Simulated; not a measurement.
# As4Sr4Na4, PBE: a self-consistent calculation at fixed positions

Program: an electronic-structure code (development build), plane waves with its own PAW datasets. The cell is a known structure type with other elements put in, then strained and with its atoms displaced. It was generated, and needn't be a real material.

## Input

Lengths are in Å, energies in eV and positions fractional. Keys for the starting density, mixing and convergence are left out.

```yaml
crystal:
  lattice:
    - [8.135344, -0.00888, 0.000521]
    - [-0.005245, 4.806798, -0.001738]
    - [0.000548, -0.003094, 8.541331]
  atoms:
    - { symbol: As, position: [0.248389, 0.322695, 0.431421] }
    - { symbol: As, position: [0.228026, 0.772634, 0.907291] }
    - { symbol: As, position: [0.771392, 0.305776, 0.080968] }
    - { symbol: As, position: [0.704072, 0.755177, 0.616932] }
    - { symbol: Sr, position: [0.011245, 0.153218, 0.727459] }
    - { symbol: Sr, position: [0.472471, 0.798752, 0.210736] }
    - { symbol: Sr, position: [0.558925, 0.281063, 0.798762] }
    - { symbol: Sr, position: [0.01978, 0.781431, 0.291928] }
    - { symbol: Na, position: [0.156585, 0.236087, 0.025652] }
    - { symbol: Na, position: [0.350223, 0.733714, 0.551184] }
    - { symbol: Na, position: [0.674151, 0.207178, 0.405921] }
    - { symbol: Na, position: [0.851008, 0.722966, 0.89692] }
kpoints:
  mp_grid: { grid: [3, 4, 2], shift: [0.0, 0.5, 0.0] }
magnetization:
  spin_polarized: false
scf:
  occupations: { method: fermi_dirac }
  lower_state_search: "off"
hamiltonian:
  pseudopotentials: { kind: paw }
  xc: pbe
basis:
  ecutwfc: 420
```

## Result

- Free energy: -39554.5426 eV per cell, -3296.2119 eV per atom (its zero depends on the PAW datasets)
- Energy extrapolated to zero smearing: -39554.5424 eV per cell
- Valence electrons: 136
- k-points at the start of the run: 12
- Spin: not polarised

Electrons near each atom are the smooth valence density's integral over a sphere (radii in Å: As 1.40, Sr 1.40, Na 1.40). The spheres may overlap, only waves up to 11 Å⁻¹ are summed, and the values aren't ionic charges.

| Atom | Electrons |
|---|---|
| As 1 | 14.04 |
| As 2 | 14.07 |
| As 3 | 14.02 |
| As 4 | 14.07 |
| Sr 5 | 8.06 |
| Sr 6 | 7.98 |
| Sr 7 | 8.06 |
| Sr 8 | 7.98 |
| Na 9 | 8.49 |
| Na 10 | 8.53 |
| Na 11 | 8.34 |
| Na 12 | 8.51 |

Long-wave Fourier components of the smooth valence density, as the integral over the cell of the density times exp(-iG·r), in electrons:

| h k l | d, Å | Re | Im |
|---|---|---|---|
| 0 0 1 | 8.541 | 2.17 | 6.36 |
| 1 0 0 | 8.135 | 1.44 | -0.17 |
| 1 0 1 | 5.891 | 10.8 | 3.74 |
| 1 0 -1 | 5.891 | 18.4 | 1.93 |
| 0 1 0 | 4.807 | -1.16 | 3.00 |
| 0 0 2 | 4.271 | 16.0 | 7.29 |
| 0 1 -1 | 4.190 | 14.5 | -5.53 |
| 0 1 1 | 4.188 | -13.7 | -0.09 |
| 1 -1 0 | 4.142 | -1.87 | 2.96 |
| 1 1 0 | 4.134 | 7.33 | -3.85 |
| 2 0 0 | 4.068 | -34.6 | -10.2 |
| 1 0 2 | 3.781 | 22.4 | -4.36 |
| 1 0 -2 | 3.781 | -21.6 | -17.9 |
| 1 -1 1 | 3.728 | -15.0 | -4.53 |

This state isn't known to be the ground state.
